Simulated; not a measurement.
# Nb2P2O10, r2SCAN: a self-consistent calculation at fixed positions

Program: an electronic-structure code (development build), plane waves with its own PAW datasets. The cell matches entry 1517698 of the Crystallography Open Database, at 0.984 times its volume per atom.

## Input

Lengths are in Å, energies in eV and positions fractional. Keys for the starting density, mixing and convergence are left out.

```yaml
crystal:
  lattice:
    - [6.35208885, 0.0, 0.0]
    - [0.0, 6.35208885, 0.0]
    - [0.0, 0.0, 4.08107761]
  atoms:
    - { symbol: Nb, position: [0.25, 0.25, 0.7828] }
    - { symbol: Nb, position: [0.75, 0.75, 0.2172] }
    - { symbol: P, position: [0.25, 0.75, 0.5] }
    - { symbol: P, position: [0.75, 0.25, 0.5] }
    - { symbol: O, position: [0.25, 0.25, 0.2172] }
    - { symbol: O, position: [0.75, 0.75, 0.7828] }
    - { symbol: O, position: [0.7737, 0.4462, 0.2902] }
    - { symbol: O, position: [0.0538, 0.7737, 0.2902] }
    - { symbol: O, position: [0.7263, 0.0538, 0.2902] }
    - { symbol: O, position: [0.4462, 0.7263, 0.2902] }
    - { symbol: O, position: [0.2263, 0.5538, 0.7098] }
    - { symbol: O, position: [0.9462, 0.2263, 0.7098] }
    - { symbol: O, position: [0.2737, 0.9462, 0.7098] }
    - { symbol: O, position: [0.5538, 0.2737, 0.7098] }
kpoints:
  mp_grid: { grid: [3, 3, 5], shift: [0.0, 0.0, 0.0] }
magnetization:
  spin_polarized: false
scf:
  occupations: { method: gaussian, width: 0.0155 }
  lower_state_search: "off"
hamiltonian:
  pseudopotentials: { kind: paw }
  xc: r2scan
basis:
  ecutwfc: 500
```

## Result

- Free energy: -16342.9721 eV per cell, -1167.3552 eV per atom (its zero depends on the PAW datasets)
- Energy extrapolated to zero smearing: -16342.9721 eV per cell
- Valence electrons: 96
- k-points at the start of the run: 9
- Spin: not polarised

Electrons near each atom are the smooth valence density's integral over a sphere (radii in Å: Nb 1.40, P 1.39, O 0.95). The spheres may overlap, only waves up to 11 Å⁻¹ are summed, and the values aren't ionic charges.

| Atom | Electrons |
|---|---|
| Nb 1 | 12.21 |
| Nb 2 | 12.21 |
| P 3 | 10.05 |
| P 4 | 10.05 |
| O 5 | 5.78 |
| O 6 | 5.78 |
| O 7 | 6.02 |
| O 8 | 6.02 |
| O 9 | 6.02 |
| O 10 | 6.02 |
| O 11 | 6.02 |
| O 12 | 6.02 |
| O 13 | 6.02 |
| O 14 | 6.02 |

Long-wave Fourier components of the smooth valence density, as its integral over the cell times exp(-iG·r), in electrons:

| h k l | d, Å | Re | Im |
|---|---|---|---|
| 1 1 0 | 4.492 | -9.26 | 0.00 |
| 1 -1 0 | 4.492 | 9.26 | 0.00 |
| 0 0 1 | 4.081 | -9.60 | 0.00 |
| 0 1 1 | 3.433 | 17.4 | 0.00 |
| 0 1 -1 | 3.433 | -17.4 | 0.00 |
| 1 0 1 | 3.433 | 17.4 | 0.00 |
| 1 0 -1 | 3.433 | -17.4 | 0.00 |
| 0 2 0 | 3.176 | -29.7 | 0.00 |
| 2 0 0 | 3.176 | -29.7 | 0.00 |
| 1 1 1 | 3.021 | -10.5 | 0.00 |
| 1 1 -1 | 3.021 | -10.5 | 0.00 |
| 1 -1 1 | 3.021 | 10.5 | 0.00 |
| 1 -1 -1 | 3.021 | 10.5 | 0.00 |
| 0 2 1 | 2.506 | -1.42 | 0.00 |

This state isn't known to be the ground state.
